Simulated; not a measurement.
# Ni2PrGa2, a composed functional: a self-consistent calculation at fixed positions

Program: an electronic-structure code (development build), plane waves with its own PAW datasets. The cell is a known structure type with other elements put in, then strained and with its atoms displaced. It was generated, and needn't be a real material.

## Input

Lengths are in Å, energies in eV and positions fractional. Keys for the starting density, mixing and convergence are left out.

```yaml
crystal:
  lattice:
    - [-0.015489, 4.005879, 0.021387]
    - [4.057553, -0.015489, 0.003215]
    - [2.017157, 1.96942, -4.911418]
  atoms:
    - { symbol: Ni, position: [0.728494, 0.286626, 0.499261] }
    - { symbol: Ni, position: [0.292235, 0.816434, 0.559477] }
    - { symbol: Pr, position: [0.005399, 0.043068, 0.986072] }
    - { symbol: Ga, position: [0.331343, 0.344575, 0.229426] }
    - { symbol: Ga, position: [0.610611, 0.597921, 0.723042] }
kpoints:
  mp_grid: { grid: [5, 5, 4], shift: [0.0, 0.0, 0.5] }
magnetization:
  spin_polarized: false
scf:
  occupations: { method: fermi_dirac }
  lower_state_search: standard
hamiltonian:
  pseudopotentials: { kind: paw }
  xc: { exchange: r2scan, correlation: pbesol }
basis:
  ecutwfc: 500
```

## Result

- Free energy: -26247.6550 eV per cell, -5249.5310 eV per atom (its zero depends on the PAW datasets)
- Energy extrapolated to zero smearing: -26247.4927 eV per cell
- Valence electrons: 75
- k-points at the start of the run: 50
- Spin: not polarised

Electrons near each atom are the smooth valence density's integral over a sphere (radii in Å: Ni 1.38, Pr 1.40, Ga 1.40). The spheres may overlap, only waves up to 11 Å⁻¹ are summed, and the values aren't ionic charges.

| Atom | Electrons |
|---|---|
| Ni 1 | 18.05 |
| Ni 2 | 18.30 |
| Pr 3 | 10.48 |
| Ga 4 | 12.43 |
| Ga 5 | 13.44 |

Long-wave Fourier components of the smooth valence density, as its integral over the cell times exp(-iG·r), in electrons:

| h k l | d, Å | Re | Im |
|---|---|---|---|
| 0 0 1 | 4.923 | -22.4 | 6.58 |
| 0 1 0 | 3.754 | -4.35 | -5.48 |
| 0 1 1 | 3.749 | -13.6 | -1.93 |
| 1 0 0 | 3.724 | -11.4 | -2.26 |
| 1 0 1 | 3.697 | 3.78 | -7.45 |
| 1 -1 0 | 2.862 | -3.06 | -5.58 |
| 1 1 1 | 2.840 | 0.52 | 20.4 |
| 0 1 -1 | 2.554 | 18.4 | -1.47 |
| 1 0 -1 | 2.552 | 17.4 | -0.03 |
| 0 1 2 | 2.550 | 23.6 | -2.12 |
| 1 0 2 | 2.526 | 1.52 | 11.5 |
| 1 -1 -1 | 2.481 | 24.5 | 11.3 |
| 1 1 0 | 2.469 | 23.9 | -10.7 |
| 1 -1 1 | 2.467 | 28.1 | 3.11 |

This state isn't known to be the ground state.
